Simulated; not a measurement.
# Pb4O4H4Mo4, PBE: a self-consistent calculation at fixed positions

Program: an electronic-structure code (development build), plane waves with its own PAW datasets. The cell is a known structure type with other elements put in, then strained and with its atoms displaced. It was generated, and needn't be a real material.

## Input

Lengths are in Å, energies in eV and positions fractional. Keys for the starting density, mixing and convergence are left out.

```yaml
crystal:
  lattice:
    - [9.138218, -5.3e-05, 0.000194]
    - [-2.2e-05, 3.78818, -0.000425]
    - [0.000142, -0.000752, 6.701747]
  atoms:
    - { symbol: Pb, position: [0.08742, 0.26872, 0.798787] }
    - { symbol: Pb, position: [0.41104, 0.249409, 0.297182] }
    - { symbol: Pb, position: [0.593797, 0.731645, 0.704439] }
    - { symbol: Pb, position: [0.913703, 0.765678, 0.203815] }
    - { symbol: O, position: [0.034808, 0.250716, 0.116141] }
    - { symbol: O, position: [0.453514, 0.251577, 0.62223] }
    - { symbol: O, position: [0.543038, 0.762815, 0.384719] }
    - { symbol: O, position: [0.963165, 0.741843, 0.875272] }
    - { symbol: H, position: [0.108081, 0.259945, 0.210832] }
    - { symbol: H, position: [0.391114, 0.254517, 0.736717] }
    - { symbol: H, position: [0.608113, 0.766764, 0.266586] }
    - { symbol: H, position: [0.889347, 0.740637, 0.769461] }
    - { symbol: Mo, position: [0.82041, 0.255528, 0.555501] }
    - { symbol: Mo, position: [0.681045, 0.243277, 0.04709] }
    - { symbol: Mo, position: [0.322174, 0.729073, 0.950624] }
    - { symbol: Mo, position: [0.185387, 0.735626, 0.435748] }
kpoints:
  mp_grid: { grid: [2, 5, 3], shift: [0.0, 0.5, 0.5] }
magnetization:
  spin_polarized: false
scf:
  occupations: { method: fermi_dirac }
  lower_state_search: "off"
hamiltonian:
  pseudopotentials: { kind: paw }
  xc: pbe
basis:
  ecutwfc: 420
```

## Result

- Free energy: -69762.0073 eV per cell, -4360.1255 eV per atom (its zero depends on the PAW datasets)
- Energy extrapolated to zero smearing: -69761.6874 eV per cell
- Valence electrons: 140
- k-points at the start of the run: 16
- Spin: not polarised

Electrons near each atom are the smooth valence density's integral over a sphere (radii in Å: Pb 1.40, O 0.95, H 0.66, Mo 1.40). The spheres may overlap, only waves up to 11 Å⁻¹ are summed, and the values aren't ionic charges.

| Atom | Electrons |
|---|---|
| Pb 1 | 12.19 |
| Pb 2 | 12.16 |
| Pb 3 | 12.16 |
| Pb 4 | 12.16 |
| O 5 | 5.95 |
| O 6 | 5.87 |
| O 7 | 5.85 |
| O 8 | 5.88 |
| H 9 | 1.20 |
| H 10 | 1.10 |
| H 11 | 1.01 |
| H 12 | 1.05 |
| Mo 13 | 12.32 |
| Mo 14 | 12.30 |
| Mo 15 | 12.30 |
| Mo 16 | 12.31 |

Long-wave Fourier components of the smooth valence density, as its integral over the cell times exp(-iG·r), in electrons:

| h k l | d, Å | Re | Im |
|---|---|---|---|
| 1 0 0 | 9.138 | 0.09 | 0.13 |
| 0 0 1 | 6.702 | 0.84 | -0.06 |
| 1 0 1 | 5.404 | 6.90 | -0.19 |
| 1 0 -1 | 5.404 | 10.2 | 0.03 |
| 2 0 0 | 4.569 | 9.48 | 0.77 |
| 0 1 0 | 3.788 | -3.18 | -0.18 |
| 2 0 1 | 3.775 | 13.7 | -0.57 |
| 2 0 -1 | 3.775 | -12.0 | -0.74 |
| 1 -1 0 | 3.499 | -7.42 | 2.59 |
| 1 1 0 | 3.499 | 7.19 | 2.14 |
| 0 0 2 | 3.351 | -2.44 | 1.11 |
| 0 1 -1 | 3.298 | -1.10 | 3.07 |
| 0 1 1 | 3.297 | 1.13 | -3.67 |
| 1 0 2 | 3.146 | 21.6 | 0.15 |

This state isn't known to be the ground state.
